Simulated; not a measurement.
# IrTi, a composed functional: a self-consistent calculation at fixed positions

Program: an electronic-structure code (development build), plane waves with its own PAW datasets. The cell is strained, with displaced atoms. It was generated, and needn't be a real material.

## Input

Lengths are in Å, energies in eV and positions fractional. Keys for the starting density, mixing and convergence are left out.

```yaml
crystal:
  lattice:
    - [2.951623, 0.017492, 0.013279]
    - [0.017492, 2.929051, -0.020821]
    - [0.015645, -0.02453, 3.526216]
  atoms:
    - { symbol: Ir, position: [0.049368, 0.912998, 0.00843], spin: 1.0 }
    - { symbol: Ti, position: [0.5725, 0.510909, 0.467374], spin: -1.0 }
kpoints:
  mp_grid: { grid: [6, 6, 5], shift: [0, 0, 0] }
magnetization:
  spin_polarized: true
scf:
  occupations: { method: gaussian, width: 0.1304 }
hamiltonian:
  pseudopotentials: { kind: paw }
  xc: { exchange: pbesol, correlation: pbesol, exx: { coeff: 0.372 } }
basis:
  ecutwfc: 420
```

## Result

- Free energy: -14339.9660 eV per cell, -7169.9830 eV per atom (its zero depends on the PAW datasets)
- Energy extrapolated to zero smearing: -14339.9660 eV per cell
- Valence electrons: 29
- k-points at the start of the run: 92
- Spin: collinear
- Total spin moment of the cell: about -0.2 μB

Electrons near each atom are the smooth valence density's integral over a sphere (radii in Å: Ir 1.40, Ti 1.40). The spheres may overlap, only waves up to 11 Å⁻¹ are summed, and the values aren't ionic charges. The spin moments are the program's own, from other spheres that don't overlap.

| Atom | Electrons | Spin moment, μB |
|---|---|---|
| Ir 1 | 16.20 | 0.07 |
| Ti 2 | 11.13 | -0.23 |

Long-wave Fourier components of the smooth valence density, as the integral over the cell of the density times exp(-iG·r), in electrons:

| h k l | d, Å | Re | Im |
|---|---|---|---|
| 0 0 1 | 3.526 | 3.50 | -2.29 |
| 1 0 0 | 2.951 | 3.01 | 0.13 |
| 0 1 0 | 2.929 | 1.27 | 5.62 |
| 1 0 1 | 2.273 | 11.8 | -3.83 |
| 0 1 -1 | 2.269 | 11.0 | 2.44 |
| 1 0 -1 | 2.253 | 10.9 | -5.06 |
| 0 1 1 | 2.237 | 11.3 | 3.94 |
| 1 1 0 | 2.091 | 10.3 | -1.04 |
| 1 -1 0 | 2.067 | 8.49 | -6.41 |
| 1 1 -1 | 1.802 | 1.27 | 4.02 |
| 1 1 1 | 1.796 | 0.55 | 2.10 |
| 1 -1 1 | 1.796 | -1.25 | -2.80 |
| 1 -1 -1 | 1.770 | -0.30 | -0.91 |
| 0 0 2 | 1.763 | 7.75 | 1.10 |

A later search on this cell and these settings reached a state 1.8 meV per atom lower, so the state above isn't the ground state.
